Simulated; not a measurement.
# Ga4Ni2Y2, PBE: a self-consistent calculation at fixed positions

Program: an electronic-structure code (development build), plane waves with its own PAW datasets. The cell is strained, with displaced atoms. It was generated, and needn't be a real material.

## Input

Lengths are in Å, energies in eV and positions fractional. Keys for the starting density, mixing and convergence are left out.

```yaml
crystal:
  lattice:
    - [4.214645, 0.013801, 0.112577]
    - [2.090535, -5.097594, -0.023609]
    - [-0.180407, -0.105258, -6.748652]
  atoms:
    - { symbol: Ga, position: [0.362318, 0.29682, 0.956098] }
    - { symbol: Ga, position: [0.643889, 0.715789, 0.443637] }
    - { symbol: Ga, position: [0.629538, 0.726731, 0.058197] }
    - { symbol: Ga, position: [0.380277, 0.267598, 0.566101] }
    - { symbol: Ni, position: [0.792762, 0.437859, 0.757265] }
    - { symbol: Ni, position: [0.197355, 0.567412, 0.239743] }
    - { symbol: "Y", position: [0.052867, 0.875036, 0.755677] }
    - { symbol: "Y", position: [0.890922, 0.141305, 0.259548] }
kpoints:
  mp_grid: { grid: [5, 4, 3], shift: [0.0, 0.0, 0.0] }
magnetization:
  spin_polarized: false
scf:
  occupations: { method: fermi_dirac }
  lower_state_search: "off"
hamiltonian:
  pseudopotentials: { kind: paw }
  xc: pbe
basis:
  ecutwfc: 420
```

## Result

- Free energy: -34513.7081 eV per cell, -4314.2135 eV per atom (its zero depends on the PAW datasets)
- Energy extrapolated to zero smearing: -34513.6473 eV per cell
- Valence electrons: 110
- k-points at the start of the run: 31
- Spin: not polarised

Electrons near each atom are the smooth valence density's integral over a sphere (radii in Å: Ga 1.40, Ni 1.38, Y 1.40). The spheres may overlap, only waves up to 11 Å⁻¹ are summed, and the values aren't ionic charges.

| Atom | Electrons |
|---|---|
| Ga 1 | 12.18 |
| Ga 2 | 12.12 |
| Ga 3 | 12.16 |
| Ga 4 | 12.11 |
| Ni 5 | 17.71 |
| Ni 6 | 17.72 |
| Y 7 | 8.86 |
| Y 8 | 8.90 |

Long-wave Fourier components of the smooth valence density, as its integral over the cell times exp(-iG·r), in electrons:

| h k l | d, Å | Re | Im |
|---|---|---|---|
| 0 0 1 | 6.739 | 2.17 | -0.32 |
| 0 1 0 | 5.103 | -27.5 | 0.10 |
| 0 1 1 | 4.130 | 13.1 | 0.98 |
| 0 1 -1 | 4.009 | -18.7 | 0.26 |
| 1 0 0 | 3.899 | -7.06 | 3.10 |
| 1 1 0 | 3.885 | -8.71 | 2.57 |
| 1 0 -1 | 3.468 | 12.2 | -2.28 |
| 1 1 -1 | 3.421 | -13.8 | 0.65 |
| 0 0 2 | 3.369 | -11.1 | -1.65 |
| 1 1 1 | 3.312 | 14.6 | 1.53 |
| 1 0 1 | 3.289 | -11.8 | -2.06 |
| 0 1 2 | 2.853 | 12.0 | -0.05 |
| 0 1 -2 | 2.772 | 12.9 | -0.18 |
| 1 -1 0 | 2.653 | 14.1 | -0.67 |

This state isn't known to be the ground state.
